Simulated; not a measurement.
# CeIn3, r2SCAN: a self-consistent calculation at fixed positions

Program: an electronic-structure code (development build), plane waves with its own PAW datasets. The cell matches entry 2100455 of the Crystallography Open Database, at 1.023 times its volume per atom.

## Input

Lengths are in Å, energies in eV and positions fractional. Keys for the starting density, mixing and convergence are left out.

```yaml
crystal:
  lattice:
    - [4.72649, 0.0, 0.0]
    - [0.0, 4.72649, 0.0]
    - [0.0, 0.0, 4.72649]
  atoms:
    - { symbol: Ce, position: [0.0, 0.0, 0.0] }
    - { symbol: In, position: [0.0, 0.5, 0.5] }
    - { symbol: In, position: [0.5, 0.0, 0.5] }
    - { symbol: In, position: [0.5, 0.5, 0.0] }
kpoints:
  mp_grid: { grid: [4, 4, 4], shift: [0.5, 0.5, 0.5] }
magnetization:
  spin_polarized: false
scf:
  occupations: { method: fermi_dirac, width: 0.0148 }
  lower_state_search: "off"
hamiltonian:
  pseudopotentials: { kind: paw }
  xc: r2scan
basis:
  ecutwfc: 500
```

## Result

- Free energy: -23427.1122 eV per cell, -5856.7781 eV per atom (its zero depends on the PAW datasets)
- Energy extrapolated to zero smearing: -23427.1114 eV per cell
- Valence electrons: 51
- k-points at the start of the run: 4
- Spin: not polarised

Electrons near each atom are the smooth valence density's integral over a sphere (radii in Å: Ce 1.40, In 1.40). The spheres may overlap, only waves up to 11 Å⁻¹ are summed, and the values aren't ionic charges.

| Atom | Electrons |
|---|---|
| Ce 1 | 9.31 |
| In 2 | 11.45 |
| In 3 | 11.45 |
| In 4 | 11.45 |

Long-wave Fourier components of the smooth valence density, as its integral over the cell times exp(-iG·r), in electrons:

| h k l | d, Å | Re | Im |
|---|---|---|---|
| 0 0 1 | 4.726 | -2.30 | 0.00 |
| 0 1 0 | 4.726 | -2.30 | 0.00 |
| 1 0 0 | 4.726 | -2.30 | 0.00 |
| 0 1 1 | 3.342 | -3.03 | 0.00 |
| 0 1 -1 | 3.342 | -3.03 | 0.00 |
| 1 0 1 | 3.342 | -3.03 | 0.00 |
| 1 0 -1 | 3.342 | -3.03 | 0.00 |
| 1 1 0 | 3.342 | -3.03 | 0.00 |
| 1 -1 0 | 3.342 | -3.03 | 0.00 |
| 1 1 1 | 2.729 | 24.4 | 0.00 |
| 1 1 -1 | 2.729 | 24.4 | 0.00 |
| 1 -1 1 | 2.729 | 24.4 | 0.00 |
| 1 -1 -1 | 2.729 | 24.4 | 0.00 |
| 0 0 2 | 2.363 | 20.3 | 0.00 |

This state isn't known to be the ground state.
